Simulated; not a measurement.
# PtO, r2SCAN: a self-consistent calculation at fixed positions

Program: an electronic-structure code (development build), plane waves with its own PAW datasets. The cell matches entry 1522314 of the Crystallography Open Database, at 1.004 times its volume per atom.

## Input

Lengths are in Å, energies in eV and positions fractional. Keys for the starting density, mixing and convergence are left out.

```yaml
crystal:
  lattice:
    - [0.0, 2.57815593, 2.57815593]
    - [2.57815593, 0.0, 2.57815593]
    - [2.57815593, 2.57815593, 0.0]
  atoms:
    - { symbol: Pt, position: [0.0, 0.0, 0.0] }
    - { symbol: O, position: [0.5, 0.5, 0.5] }
kpoints:
  mp_grid: { grid: [6, 6, 6], shift: [0.0, 0.0, 0.0] }
magnetization:
  spin_polarized: false
scf:
  occupations: { method: gaussian, width: 0.1166 }
  lower_state_search: "off"
hamiltonian:
  pseudopotentials: { kind: paw }
  xc: r2scan
basis:
  ecutwfc: 500
```

## Result

- Free energy: -13100.2929 eV per cell, -6550.1464 eV per atom (its zero depends on the PAW datasets)
- Energy extrapolated to zero smearing: -13100.2846 eV per cell
- Valence electrons: 24
- k-points at the start of the run: 16
- Spin: not polarised

Electrons near each atom are the smooth valence density's integral over a sphere (radii in Å: Pt 1.40, O 0.95). The spheres may overlap, only waves up to 11 Å⁻¹ are summed, and the values aren't ionic charges.

| Atom | Electrons |
|---|---|
| Pt 1 | 16.32 |
| O 2 | 5.32 |

Long-wave Fourier components of the smooth valence density, as the integral over the cell of the density times exp(-iG·r), in electrons:

| h k l | d, Å | Re | Im |
|---|---|---|---|
| 0 0 1 | 2.977 | 6.39 | 0.00 |
| 0 1 0 | 2.977 | 6.39 | 0.00 |
| 1 0 0 | 2.977 | 6.39 | 0.00 |
| 1 1 1 | 2.977 | 6.39 | 0.00 |
| 0 1 1 | 2.578 | 13.1 | 0.00 |
| 1 0 1 | 2.578 | 13.1 | 0.00 |
| 1 1 0 | 2.578 | 13.1 | 0.00 |
| 0 1 -1 | 1.823 | 7.98 | 0.00 |
| 1 0 -1 | 1.823 | 7.98 | 0.00 |
| 1 1 2 | 1.823 | 7.98 | 0.00 |
| 1 -1 0 | 1.823 | 7.98 | 0.00 |
| 1 2 1 | 1.823 | 7.98 | 0.00 |
| 2 1 1 | 1.823 | 7.98 | 0.00 |
| 0 1 2 | 1.555 | 1.89 | 0.00 |

This state isn't known to be the ground state.
